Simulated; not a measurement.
# Zr10Ge6, r2SCAN: a self-consistent calculation at fixed positions

Program: an electronic-structure code (development build), plane waves with its own PAW datasets. The cell is a known structure type with other elements put in, at an estimated volume. It was generated, and needn't be a real material.

## Input

Lengths are in Å, energies in eV and positions fractional. Keys for the starting density, mixing and convergence are left out.

```yaml
crystal:
  lattice:
    - [3.796217, 6.575239, 0.0]
    - [-3.796217, 6.575239, 0.0]
    - [0.0, 0.0, 5.692053]
  atoms:
    - { symbol: Zr, position: [0.3333, 0.3334, 0.0] }
    - { symbol: Zr, position: [0.6666, 0.6667, 0.5] }
    - { symbol: Zr, position: [0.6667, 0.6666, 0.0] }
    - { symbol: Zr, position: [0.3334, 0.3333, 0.5] }
    - { symbol: Ge, position: [0.61, 0.39, 0.25] }
    - { symbol: Ge, position: [0.61, 0.0, 0.75] }
    - { symbol: Ge, position: [0.0, 0.61, 0.25] }
    - { symbol: Ge, position: [0.39, 0.61, 0.75] }
    - { symbol: Ge, position: [0.39, 0.0, 0.25] }
    - { symbol: Ge, position: [0.0, 0.39, 0.75] }
    - { symbol: Zr, position: [0.24, 0.76, 0.25] }
    - { symbol: Zr, position: [0.24, 0.0, 0.75] }
    - { symbol: Zr, position: [0.0, 0.24, 0.25] }
    - { symbol: Zr, position: [0.76, 0.24, 0.75] }
    - { symbol: Zr, position: [0.76, 0.0, 0.25] }
    - { symbol: Zr, position: [0.0, 0.76, 0.75] }
kpoints:
  mp_grid: { grid: [3, 3, 3], shift: [0.0, 0.0, 0.5] }
magnetization:
  spin_polarized: false
scf:
  occupations: { method: fermi_dirac }
  lower_state_search: "off"
hamiltonian:
  pseudopotentials: { kind: paw }
  xc: r2scan
basis:
  ecutwfc: 500
```

## Result

- Free energy: -67778.8704 eV per cell, -4236.1794 eV per atom (its zero depends on the PAW datasets)
- Energy extrapolated to zero smearing: -67778.7160 eV per cell
- Valence electrons: 204
- k-points at the start of the run: 10
- Spin: not polarised

Electrons near each atom are the smooth valence density's integral over a sphere (radii in Å: Zr 1.40, Ge 1.40). The spheres may overlap, only waves up to 11 Å⁻¹ are summed, and the values aren't ionic charges.

| Atom | Electrons |
|---|---|
| Zr 1 | 10.40 |
| Zr 2 | 10.40 |
| Zr 3 | 10.40 |
| Zr 4 | 10.40 |
| Ge 5 | 13.50 |
| Ge 6 | 13.50 |
| Ge 7 | 13.50 |
| Ge 8 | 13.50 |
| Ge 9 | 13.50 |
| Ge 10 | 13.50 |
| Zr 11 | 10.17 |
| Zr 12 | 10.17 |
| Zr 13 | 10.17 |
| Zr 14 | 10.17 |
| Zr 15 | 10.17 |
| Zr 16 | 10.17 |

Long-wave Fourier components of the smooth valence density, as its integral over the cell times exp(-iG·r), in electrons:

| h k l | d, Å | Re | Im |
|---|---|---|---|
| 0 1 0 | 6.575 | -11.4 | 0.00 |
| 1 0 0 | 6.575 | -11.4 | 0.00 |
| 1 1 0 | 6.575 | -11.4 | 0.00 |
| 1 -1 0 | 3.796 | -12.4 | 0.00 |
| 1 2 0 | 3.796 | -12.4 | 0.00 |
| 2 1 0 | 3.796 | -12.4 | 0.00 |
| 0 2 0 | 3.288 | 1.76 | 0.00 |
| 2 0 0 | 3.288 | 1.76 | 0.00 |
| 2 2 0 | 3.288 | 1.75 | 0.00 |
| 1 -1 1 | 3.158 | -21.9 | 0.00 |
| 1 -1 -1 | 3.158 | 21.9 | 0.00 |
| 1 2 1 | 3.158 | -21.9 | 0.00 |
| 1 2 -1 | 3.158 | 21.9 | 0.00 |
| 2 1 1 | 3.158 | 21.9 | 0.00 |

This state isn't known to be the ground state.
